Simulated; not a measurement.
# InPd2Er, PBE: a self-consistent calculation at fixed positions

Program: an electronic-structure code (development build), plane waves with its own PAW datasets. The cell is strained, with displaced atoms. It was generated, and needn't be a real material.

## Input

Lengths are in Å, energies in eV and positions fractional. Keys for the starting density, mixing and convergence are left out.

```yaml
crystal:
  lattice:
    - [-0.015373, 3.382054, 3.368347]
    - [3.444186, 0.060443, 3.292531]
    - [3.48497, 3.347021, 0.019659]
  atoms:
    - { symbol: In, position: [0.998485, 0.984556, 0.018794] }
    - { symbol: Pd, position: [0.220518, 0.251263, 0.213306] }
    - { symbol: Pd, position: [0.724203, 0.727299, 0.76171] }
    - { symbol: Er, position: [0.510584, 0.491033, 0.476772] }
kpoints:
  mp_grid: { grid: [5, 5, 5], shift: [0.0, 0.0, 0.0] }
magnetization:
  spin_polarized: false
scf:
  occupations: { method: fermi_dirac }
  lower_state_search: "off"
hamiltonian:
  pseudopotentials: { kind: paw }
  xc: pbe
basis:
  ecutwfc: 420
```

## Result

- Free energy: -31632.3266 eV per cell, -7908.0817 eV per atom (its zero depends on the PAW datasets)
- Energy extrapolated to zero smearing: -31632.0210 eV per cell
- Valence electrons: 71
- k-points at the start of the run: 63
- Spin: not polarised

Electrons near each atom are the smooth valence density's integral over a sphere (radii in Å: In 1.40, Pd 1.40, Er 1.40). The spheres may overlap, only waves up to 11 Å⁻¹ are summed, and the values aren't ionic charges.

| Atom | Electrons |
|---|---|
| In 1 | 11.55 |
| Pd 2 | 17.32 |
| Pd 3 | 17.31 |
| Er 4 | 20.13 |

Long-wave Fourier components of the smooth valence density, as its integral over the cell times exp(-iG·r), in electrons:

| h k l | d, Å | Re | Im |
|---|---|---|---|
| 1 0 0 | 3.945 | -7.28 | 1.27 |
| 1 1 1 | 3.922 | -9.81 | -3.15 |
| 0 0 1 | 3.887 | -3.31 | -3.19 |
| 0 1 0 | 3.826 | -9.66 | -0.19 |
| 0 1 1 | 3.472 | -1.53 | -0.75 |
| 1 0 1 | 3.333 | -0.44 | -5.89 |
| 1 1 0 | 3.319 | -0.74 | -5.30 |
| 1 0 -1 | 2.420 | 36.8 | -0.05 |
| 1 1 2 | 2.414 | 34.8 | 9.79 |
| 1 -1 0 | 2.395 | 36.7 | -0.04 |
| 2 1 1 | 2.387 | 34.5 | 9.66 |
| 1 2 1 | 2.379 | 35.1 | 9.87 |
| 0 1 -1 | 2.319 | 35.1 | -0.03 |
| 1 -1 -1 | 2.088 | -4.31 | 3.03 |

This state isn't known to be the ground state.
